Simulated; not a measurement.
# Se4Y4F4, r2SCAN: a self-consistent calculation at fixed positions

Program: an electronic-structure code (development build), plane waves with its own PAW datasets. The cell is strained, with displaced atoms. It was generated, and needn't be a real material.

## Input

Lengths are in Å, energies in eV and positions fractional. Keys for the starting density, mixing and convergence are left out.

```yaml
crystal:
  lattice:
    - [9.882951, -0.021834, -0.11733]
    - [-0.013909, 6.276069, 0.014417]
    - [-0.048295, 0.009316, 4.06666]
  atoms:
    - { symbol: Se, position: [0.428956, 0.251826, 0.222179] }
    - { symbol: Se, position: [0.578333, 0.780997, 0.748352] }
    - { symbol: Se, position: [0.919699, 0.264926, 0.292434] }
    - { symbol: Se, position: [0.083747, 0.726368, 0.756733] }
    - { symbol: "Y", position: [0.178008, 0.994583, 0.246281] }
    - { symbol: "Y", position: [0.820679, 0.946866, 0.741477] }
    - { symbol: "Y", position: [0.659826, 0.433196, 0.225903] }
    - { symbol: "Y", position: [0.34099, 0.552647, 0.727072] }
    - { symbol: F, position: [0.461519, 0.075296, 0.720148] }
    - { symbol: F, position: [0.522491, 0.891698, 0.219254] }
    - { symbol: F, position: [0.968973, 0.416128, 0.770405] }
    - { symbol: F, position: [0.034964, 0.604357, 0.279936] }
kpoints:
  mp_grid: { grid: [2, 3, 5], shift: [0.5, 0.5, 0.0] }
magnetization:
  spin_polarized: false
scf:
  occupations: { method: fermi_dirac }
  lower_state_search: "off"
hamiltonian:
  pseudopotentials: { kind: paw }
  xc: r2scan
basis:
  ecutwfc: 500
```

## Result

- Free energy: -40592.8822 eV per cell, -3382.7402 eV per atom (its zero depends on the PAW datasets)
- Energy extrapolated to zero smearing: -40592.8402 eV per cell
- Valence electrons: 136
- k-points at the start of the run: 15
- Spin: not polarised

Electrons near each atom are the smooth valence density's integral over a sphere (radii in Å: Se 1.40, Y 1.40, F 0.96). The spheres may overlap, only waves up to 11 Å⁻¹ are summed, and the values aren't ionic charges.

| Atom | Electrons |
|---|---|
| Se 1 | 15.20 |
| Se 2 | 15.21 |
| Se 3 | 15.03 |
| Se 4 | 15.22 |
| Y 5 | 8.77 |
| Y 6 | 8.82 |
| Y 7 | 8.87 |
| Y 8 | 8.83 |
| F 9 | 6.73 |
| F 10 | 6.72 |
| F 11 | 6.71 |
| F 12 | 6.73 |

Long-wave Fourier components of the smooth valence density, as its integral over the cell times exp(-iG·r), in electrons:

| h k l | d, Å | Re | Im |
|---|---|---|---|
| 1 0 0 | 9.881 | -2.81 | -0.40 |
| 0 1 0 | 6.276 | -0.11 | 3.95 |
| 1 -1 0 | 5.308 | -15.5 | -0.48 |
| 1 1 0 | 5.287 | -6.89 | 2.34 |
| 2 0 0 | 4.940 | 37.8 | -0.17 |
| 0 0 1 | 4.066 | -1.18 | 0.75 |
| 2 -1 0 | 3.890 | -44.3 | 0.43 |
| 2 1 0 | 3.874 | 37.9 | -2.10 |
| 1 0 -1 | 3.792 | -4.60 | -1.39 |
| 1 0 1 | 3.729 | -4.80 | -0.37 |
| 0 1 1 | 3.419 | -39.8 | 2.29 |
| 0 1 -1 | 3.405 | 39.8 | -0.65 |
| 3 0 0 | 3.294 | -3.39 | -1.99 |
| 1 -1 -1 | 3.254 | 21.9 | -3.54 |

This state isn't known to be the ground state.
